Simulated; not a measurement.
# B4Sm2, PBE: a self-consistent calculation at fixed positions

Program: an electronic-structure code (development build), plane waves with its own PAW datasets. The cell is a known structure type with other elements put in, at an estimated volume. It was generated, and needn't be a real material.

## Input

Lengths are in Å, energies in eV and positions fractional. Keys for the starting density, mixing and convergence are left out.

```yaml
crystal:
  lattice:
    - [3.43183569, 5.94410857, 0.0]
    - [-1.71591785, 2.97205429, 0.0]
    - [0.0, 0.0, 3.97709425]
  atoms:
    - { symbol: B, position: [0.16665, 0.3334, 0.5] }
    - { symbol: B, position: [0.66665, 0.3334, 0.5] }
    - { symbol: B, position: [0.3333, 0.6667, 0.5] }
    - { symbol: B, position: [0.8333, 0.6667, 0.5] }
    - { symbol: Sm, position: [0.0, 0.0, 0.0], spin: 5.0 }
    - { symbol: Sm, position: [0.5, 0.0, 0.0], spin: 5.0 }
kpoints:
  mp_grid: { grid: [3, 6, 5], shift: [0.5, 0.0, 0.5] }
magnetization:
  spin_polarized: true
scf:
  occupations: { method: methfessel_paxton, width: 0.0253 }
hamiltonian:
  pseudopotentials: { kind: paw }
  xc: pbe
basis:
  ecutwfc: 420
```

## Result

- Free energy: -17113.7149 eV per cell, -2852.2858 eV per atom (its zero depends on the PAW datasets)
- Energy extrapolated to zero smearing: -17113.7151 eV per cell
- Valence electrons: 44
- k-points at the start of the run: 46 (the crystal's symmetry wasn't imposed)
- Spin: collinear
- Total spin moment of the cell: about 11.5 μB

Electrons near each atom are the smooth valence density's integral over a sphere (radii in Å: B 1.15, Sm 1.40). The spheres may overlap, only waves up to 11 Å⁻¹ are summed, and the values aren't ionic charges. The spin moments are the program's own, from other spheres that don't overlap.

| Atom | Electrons | Spin moment, μB |
|---|---|---|
| B 1 | 2.76 | -0.02 |
| B 2 | 2.76 | -0.01 |
| B 3 | 2.76 | -0.01 |
| B 4 | 2.76 | -0.02 |
| Sm 5 | 13.87 | 5.36 |
| Sm 6 | 13.87 | 5.36 |

Long-wave Fourier components of the smooth valence density, as its integral over the cell times exp(-iG·r), in electrons:

| h k l | d, Å | Re | Im |
|---|---|---|---|
| 0 0 1 | 3.977 | 14.0 | 0.00 |
| 0 1 0 | 2.972 | 14.5 | 0.00 |
| 2 0 0 | 2.972 | 14.5 | 0.00 |
| 2 1 0 | 2.972 | 14.5 | 0.00 |
| 0 1 1 | 2.381 | 15.0 | 0.00 |
| 0 1 -1 | 2.381 | 15.0 | 0.00 |
| 2 0 1 | 2.381 | 15.1 | 0.00 |
| 2 0 -1 | 2.381 | 15.1 | 0.00 |
| 2 1 1 | 2.381 | 15.0 | 0.00 |
| 2 1 -1 | 2.381 | 15.0 | 0.00 |
| 0 0 2 | 1.988 | 11.7 | 0.00 |
| 3 0 1 | 1.774 | -0.02 | 0.00 |
| 2 -1 0 | 1.716 | 8.03 | 0.00 |
| 2 2 0 | 1.716 | 8.02 | 0.00 |

This state isn't known to be the ground state. An open f shell has many self-consistent states, and a run often ends in a higher one.
